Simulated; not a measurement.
# Ag2Ga2S4, a composed functional: a self-consistent calculation at fixed positions

Program: an electronic-structure code (development build), plane waves with its own PAW datasets. The cell matches entry 1509348 of the Crystallography Open Database, at 1.029 times its volume per atom.

## Input

Lengths are in Å, energies in eV and positions fractional. Keys for the starting density, mixing and convergence are left out.

```yaml
crystal:
  lattice:
    - [0.0, 5.79727, 0.0]
    - [5.79727, 0.0, 0.0]
    - [2.898635, 2.898635, -5.178477]
  atoms:
    - { symbol: Ag, position: [0.0, 0.0, 0.0] }
    - { symbol: Ag, position: [0.75, 0.25, 0.5] }
    - { symbol: Ga, position: [0.5, 0.5, 0.0] }
    - { symbol: Ga, position: [0.25, 0.75, 0.5] }
    - { symbol: S, position: [0.375, 0.405, 0.75] }
    - { symbol: S, position: [0.595, 0.125, 0.25] }
    - { symbol: S, position: [0.875, 0.845, 0.75] }
    - { symbol: S, position: [0.155, 0.625, 0.25] }
kpoints:
  mp_grid: { grid: [4, 4, 4], shift: [0.0, 0.0, 0.5] }
magnetization:
  spin_polarized: false
scf:
  occupations: { method: fermi_dirac }
  lower_state_search: "off"
hamiltonian:
  pseudopotentials: { kind: paw }
  xc: { exchange: r2scan, correlation: pbesol }
basis:
  ecutwfc: 500
```

## Result

- Free energy: -26455.5545 eV per cell, -3306.9443 eV per atom (its zero depends on the PAW datasets)
- Energy extrapolated to zero smearing: -26455.5545 eV per cell
- Valence electrons: 88
- k-points at the start of the run: 11
- Spin: not polarised

Electrons near each atom are the smooth valence density's integral over a sphere (radii in Å: Ag 1.40, Ga 1.40, S 1.32). The spheres may overlap, only waves up to 11 Å⁻¹ are summed, and the values aren't ionic charges.

| Atom | Electrons |
|---|---|
| Ag 1 | 18.06 |
| Ag 2 | 18.06 |
| Ga 3 | 12.15 |
| Ga 4 | 12.15 |
| S 5 | 5.45 |
| S 6 | 5.45 |
| S 7 | 5.45 |
| S 8 | 5.45 |

Long-wave Fourier components of the smooth valence density, as its integral over the cell times exp(-iG·r), in electrons:

| h k l | d, Å | Re | Im |
|---|---|---|---|
| 0 1 0 | 5.059 | 4.01 | -4.01 |
| 0 1 1 | 5.059 | 4.01 | 4.01 |
| 1 0 0 | 5.059 | 4.01 | 4.01 |
| 1 0 1 | 5.059 | 4.01 | -4.01 |
| 1 1 0 | 3.214 | 45.1 | 11.6 |
| 1 -1 1 | 3.214 | 45.1 | 11.6 |
| 1 -1 -1 | 3.214 | 45.1 | -11.6 |
| 1 1 2 | 3.214 | 45.1 | -11.6 |
| 0 1 2 | 2.966 | 4.39 | -4.39 |
| 0 1 -1 | 2.966 | 4.39 | 4.39 |
| 1 0 2 | 2.966 | 4.39 | 4.39 |
| 1 0 -1 | 2.966 | 4.39 | -4.39 |
| 0 2 1 | 2.899 | 32.9 | 0.00 |
| 2 0 1 | 2.899 | 32.9 | 0.00 |

This state isn't known to be the ground state.
